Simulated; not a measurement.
# Ag2P2Eu2, a composed functional: a self-consistent calculation at fixed positions

Program: an electronic-structure code (development build), plane waves with its own PAW datasets. The cell is strained, with displaced atoms. It was generated, and needn't be a real material.

## Input

Lengths are in Å, energies in eV and positions fractional. Keys for the starting density, mixing and convergence are left out.

```yaml
crystal:
  lattice:
    - [2.194501, 3.773722, -0.022959]
    - [-2.302911, 3.836312, 0.030609]
    - [-0.098202, 0.008097, 8.182737]
  atoms:
    - { symbol: Ag, position: [0.327292, 0.360994, 0.763842] }
    - { symbol: Ag, position: [0.707789, 0.637965, 0.257073] }
    - { symbol: P, position: [0.300625, 0.337347, 0.243944] }
    - { symbol: P, position: [0.69587, 0.638257, 0.766851] }
    - { symbol: Eu, position: [0.954615, 0.083514, 0.009525] }
    - { symbol: Eu, position: [0.980732, 0.002012, 0.495571] }
kpoints:
  mp_grid: { grid: [5, 5, 3], shift: [0.0, 0.5, 0.0] }
magnetization:
  spin_polarized: false
scf:
  occupations: { method: fermi_dirac }
  lower_state_search: "off"
hamiltonian:
  pseudopotentials: { kind: paw }
  xc: { exchange: { rpw86: 0.53, b88: 0.47 }, correlation: pbe }
basis:
  ecutwfc: 420
```

## Result

- Free energy: -34391.9799 eV per cell, -5731.9966 eV per atom (its zero depends on the PAW datasets)
- Energy extrapolated to zero smearing: -34391.3615 eV per cell
- Valence electrons: 82
- k-points at the start of the run: 38
- Spin: not polarised

Electrons near each atom are the smooth valence density's integral over a sphere (radii in Å: Ag 1.40, P 1.39, Eu 1.40). The spheres may overlap, only waves up to 11 Å⁻¹ are summed, and the values aren't ionic charges.

| Atom | Electrons |
|---|---|
| Ag 1 | 18.22 |
| Ag 2 | 18.27 |
| P 3 | 4.60 |
| P 4 | 4.54 |
| Eu 5 | 14.74 |
| Eu 6 | 14.69 |

Long-wave Fourier components of the smooth valence density, as its integral over the cell times exp(-iG·r), in electrons:

| h k l | d, Å | Re | Im |
|---|---|---|---|
| 0 0 1 | 8.181 | 1.39 | -1.41 |
| 0 0 2 | 4.090 | -11.6 | 3.59 |
| 0 1 0 | 3.919 | -0.49 | -6.42 |
| 1 0 0 | 3.823 | 10.2 | 5.85 |
| 1 1 0 | 3.804 | 5.72 | -0.31 |
| 0 1 1 | 3.564 | 15.0 | -7.82 |
| 0 1 -1 | 3.505 | -19.1 | -5.54 |
| 1 0 -1 | 3.490 | -22.2 | 4.06 |
| 1 1 1 | 3.451 | -20.9 | -0.24 |
| 1 1 -1 | 3.447 | 19.8 | -4.29 |
| 1 0 1 | 3.438 | 20.3 | -3.56 |
| 0 1 2 | 2.861 | 34.4 | -7.23 |
| 1 0 -2 | 2.821 | 26.7 | 4.46 |
| 0 1 -2 | 2.800 | 33.9 | -1.86 |

This state isn't known to be the ground state.
